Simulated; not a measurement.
# Mg3Tm3Ga3, PBE: a self-consistent calculation at fixed positions

Program: an electronic-structure code (development build), plane waves with its own PAW datasets. The cell is strained, with displaced atoms. It was generated, and needn't be a real material.

## Input

Lengths are in Å, energies in eV and positions fractional. Keys for the starting density, mixing and convergence are left out.

```yaml
crystal:
  lattice:
    - [3.428649, 6.45339, 0.00927]
    - [-3.69721, 6.608444, -0.1961]
    - [0.125165, -0.065741, 4.287354]
  atoms:
    - { symbol: Mg, position: [0.250021, 0.779458, 0.506187] }
    - { symbol: Mg, position: [0.769325, 0.000982, 0.442106] }
    - { symbol: Mg, position: [0.944371, 0.283041, 0.500003] }
    - { symbol: Tm, position: [0.553564, 0.431282, 0.958814] }
    - { symbol: Tm, position: [0.418002, 0.999503, 0.951754] }
    - { symbol: Tm, position: [0.98466, 0.605989, 0.983794] }
    - { symbol: Ga, position: [0.660128, 0.662892, 0.514797] }
    - { symbol: Ga, position: [0.358247, 0.343967, 0.456614] }
    - { symbol: Ga, position: [0.000448, 0.00631, 0.977378] }
kpoints:
  mp_grid: { grid: [3, 3, 4], shift: [0.5, 0.5, 0.5] }
magnetization:
  spin_polarized: false
scf:
  occupations: { method: fermi_dirac }
  lower_state_search: "off"
hamiltonian:
  pseudopotentials: { kind: paw }
  xc: pbe
basis:
  ecutwfc: 420
```

## Result

- Free energy: -55857.4196 eV per cell, -6206.3800 eV per atom (its zero depends on the PAW datasets)
- Energy extrapolated to zero smearing: -55856.8250 eV per cell
- Valence electrons: 138
- k-points at the start of the run: 18
- Spin: not polarised

Electrons near each atom are the smooth valence density's integral over a sphere (radii in Å: Mg 1.40, Tm 1.40, Ga 1.40). The spheres may overlap, only waves up to 11 Å⁻¹ are summed, and the values aren't ionic charges.

| Atom | Electrons |
|---|---|
| Mg 1 | 9.14 |
| Mg 2 | 9.07 |
| Mg 3 | 9.06 |
| Tm 4 | 20.91 |
| Tm 5 | 20.87 |
| Tm 6 | 20.86 |
| Ga 7 | 12.23 |
| Ga 8 | 12.07 |
| Ga 9 | 12.16 |

Long-wave Fourier components of the smooth valence density, as its integral over the cell times exp(-iG·r), in electrons:

| h k l | d, Å | Re | Im |
|---|---|---|---|
| 1 1 0 | 6.524 | -0.39 | 1.42 |
| 0 1 0 | 6.356 | -6.49 | 4.00 |
| 1 0 0 | 6.140 | -9.29 | 2.43 |
| 0 0 1 | 4.281 | 19.8 | 9.28 |
| 1 2 0 | 3.780 | 1.53 | -21.7 |
| 0 1 -1 | 3.662 | 3.85 | 3.28 |
| 2 1 0 | 3.645 | 0.72 | 11.4 |
| 1 1 -1 | 3.626 | -12.1 | 3.73 |
| 1 0 1 | 3.573 | 1.25 | -8.65 |
| 1 -1 0 | 3.556 | 4.12 | -20.0 |
| 1 1 1 | 3.534 | 2.85 | 4.05 |
| 1 0 -1 | 3.453 | -0.86 | 0.64 |
| 0 1 1 | 3.449 | -1.34 | 2.23 |
| 2 2 0 | 3.262 | 19.9 | 0.87 |

This state isn't known to be the ground state.
